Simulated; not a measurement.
# O2Os3Lu, r2SCAN: a self-consistent calculation at fixed positions

Program: an electronic-structure code (development build), plane waves with its own PAW datasets. The cell is a known structure type with other elements put in, then strained and with its atoms displaced. It was generated, and needn't be a real material.

## Input

Lengths are in Å, energies in eV and positions fractional. Keys for the starting density, mixing and convergence are left out.

```yaml
crystal:
  lattice:
    - [5.744665, 0.098556, -0.066567]
    - [-2.786981, 4.762053, 0.108082]
    - [-0.03739, 0.048513, 3.201899]
  atoms:
    - { symbol: O, position: [0.364845, 0.645069, 0.030516] }
    - { symbol: O, position: [0.694139, 0.364549, 0.983322] }
    - { symbol: Os, position: [0.533251, 0.054819, 0.534046] }
    - { symbol: Os, position: [0.538252, 0.495967, 0.557257] }
    - { symbol: Os, position: [0.032712, 0.478351, 0.447744] }
    - { symbol: Lu, position: [0.024238, 0.995009, 0.999287] }
kpoints:
  mp_grid: { grid: [4, 4, 6], shift: [0.0, 0.0, 0.5] }
magnetization:
  spin_polarized: false
scf:
  occupations: { method: fermi_dirac, width: 0.0211 }
  lower_state_search: "off"
hamiltonian:
  pseudopotentials: { kind: paw }
  xc: r2scan
basis:
  ecutwfc: 500
```

## Result

- Free energy: -50065.0688 eV per cell, -8344.1781 eV per atom (its zero depends on the PAW datasets)
- Energy extrapolated to zero smearing: -50065.0647 eV per cell
- Valence electrons: 85
- k-points at the start of the run: 48
- Spin: not polarised

Electrons near each atom are the smooth valence density's integral over a sphere (radii in Å: O 0.95, Os 1.40, Lu 1.40). The spheres may overlap, only waves up to 11 Å⁻¹ are summed, and the values aren't ionic charges.

| Atom | Electrons |
|---|---|
| O 1 | 5.59 |
| O 2 | 5.76 |
| Os 3 | 14.85 |
| Os 4 | 15.11 |
| Os 5 | 14.74 |
| Lu 6 | 22.83 |

Long-wave Fourier components of the smooth valence density, as its integral over the cell times exp(-iG·r), in electrons:

| h k l | d, Å | Re | Im |
|---|---|---|---|
| 1 0 0 | 5.008 | 3.33 | 0.83 |
| 1 -1 0 | 4.854 | 4.98 | -4.09 |
| 0 1 0 | 4.807 | 1.20 | -5.45 |
| 0 0 1 | 3.200 | -1.15 | 2.06 |
| 2 -1 0 | 2.870 | 17.0 | -0.01 |
| 1 1 0 | 2.842 | 16.9 | -0.46 |
| 1 -2 0 | 2.757 | 15.4 | -9.68 |
| 1 -1 -1 | 2.717 | 17.9 | -5.55 |
| 0 1 1 | 2.703 | 19.9 | 6.29 |
| 1 0 -1 | 2.702 | 21.9 | 3.03 |
| 1 0 1 | 2.691 | 16.8 | -10.1 |
| 1 -1 1 | 2.628 | 23.2 | 1.52 |
| 0 1 -1 | 2.626 | 17.0 | 2.94 |
| 2 0 0 | 2.504 | 30.9 | -12.5 |

This state isn't known to be the ground state.
